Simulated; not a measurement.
# Pt4Tl8, r2SCAN: a self-consistent calculation at fixed positions

Program: an electronic-structure code (development build), plane waves with its own PAW datasets. The cell is a slab in vacuum. It was generated, and needn't be a real material.

## Input

Lengths are in Å, energies in eV and positions fractional. Keys for the starting density, mixing and convergence are left out.

```yaml
crystal:
  lattice:
    - [5.681424, 0.0, 0.0]
    - [1.389062, -5.326441, 0.0]
    - [0.0, 0.0, 25.23999246]
  atoms:
    - { symbol: Pt, position: [0.375681, 0.393472, 0.49732941] }
    - { symbol: Pt, position: [0.706949, 0.783241, 0.66323286] }
    - { symbol: Pt, position: [0.200343, 0.156821, 0.41294137] }
    - { symbol: Pt, position: [0.515913, 0.603384, 0.57071474] }
    - { symbol: Tl, position: [0.045082, 0.700631, 0.42055101] }
    - { symbol: Tl, position: [0.37127, 0.127116, 0.5890413] }
    - { symbol: Tl, position: [0.605039, 0.353502, 0.38896058] }
    - { symbol: Tl, position: [0.001655, 0.715302, 0.55946478] }
    - { symbol: Tl, position: [0.465983, 0.846715, 0.47697565] }
    - { symbol: Tl, position: [0.872303, 0.243401, 0.65054458] }
    - { symbol: Tl, position: [0.516173, 0.858218, 0.33676714] }
    - { symbol: Tl, position: [0.868689, 0.28787, 0.50867642] }
kpoints:
  mp_grid: { grid: [4, 4, 1], shift: [0.0, 0.5, 0.0] }
magnetization:
  spin_polarized: false
scf:
  occupations: { method: fermi_dirac, width: 0.0344 }
  lower_state_search: "off"
hamiltonian:
  pseudopotentials: { kind: paw }
  xc: r2scan
efield:
  axis: 3
  dipole_correction: true
  amplitude: 0.284
basis:
  ecutwfc: 500
```

## Result

- Free energy: -141812.4154 eV per cell, -11817.7013 eV per atom (its zero depends on the PAW datasets)
- Energy extrapolated to zero smearing: -141812.4022 eV per cell
- Valence electrons: 176
- k-points at the start of the run: 8
- Spin: not polarised

Electrons near each atom are the smooth valence density's integral over a sphere (radii in Å: Pt 1.40, Tl 1.40). The spheres may overlap, only waves up to 11 Å⁻¹ are summed, and the values aren't ionic charges.

| Atom | Electrons |
|---|---|
| Pt 1 | 17.27 |
| Pt 2 | 16.79 |
| Pt 3 | 17.02 |
| Pt 4 | 17.17 |
| Tl 5 | 11.31 |
| Tl 6 | 11.34 |
| Tl 7 | 11.30 |
| Tl 8 | 11.33 |
| Tl 9 | 11.50 |
| Tl 10 | 11.22 |
| Tl 11 | 11.25 |
| Tl 12 | 11.39 |

Long-wave Fourier components of the smooth valence density, as its integral over the cell times exp(-iG·r), in electrons:

| h k l | d, Å | Re | Im |
|---|---|---|---|
| 0 0 1 | 25.240 | -142 | 8.67 |
| 0 0 2 | 12.620 | 66.5 | -8.39 |
| 0 0 3 | 8.413 | -0.89 | -0.09 |
| 0 0 4 | 6.310 | -21.9 | 6.94 |
| 1 0 0 | 5.498 | -26.9 | 0.75 |
| 1 0 1 | 5.372 | 0.68 | 12.6 |
| 1 0 -1 | 5.372 | 40.8 | 3.27 |
| 0 1 0 | 5.326 | -6.52 | 2.47 |
| 0 1 1 | 5.212 | 3.59 | -2.05 |
| 0 1 -1 | 5.212 | 17.3 | 6.58 |
| 0 0 5 | 5.048 | 10.4 | -3.45 |
| 1 0 2 | 5.040 | 15.9 | -24.5 |
| 1 0 -2 | 5.040 | -31.9 | -23.3 |
| 0 1 2 | 4.907 | -6.27 | -3.32 |

This state isn't known to be the ground state.
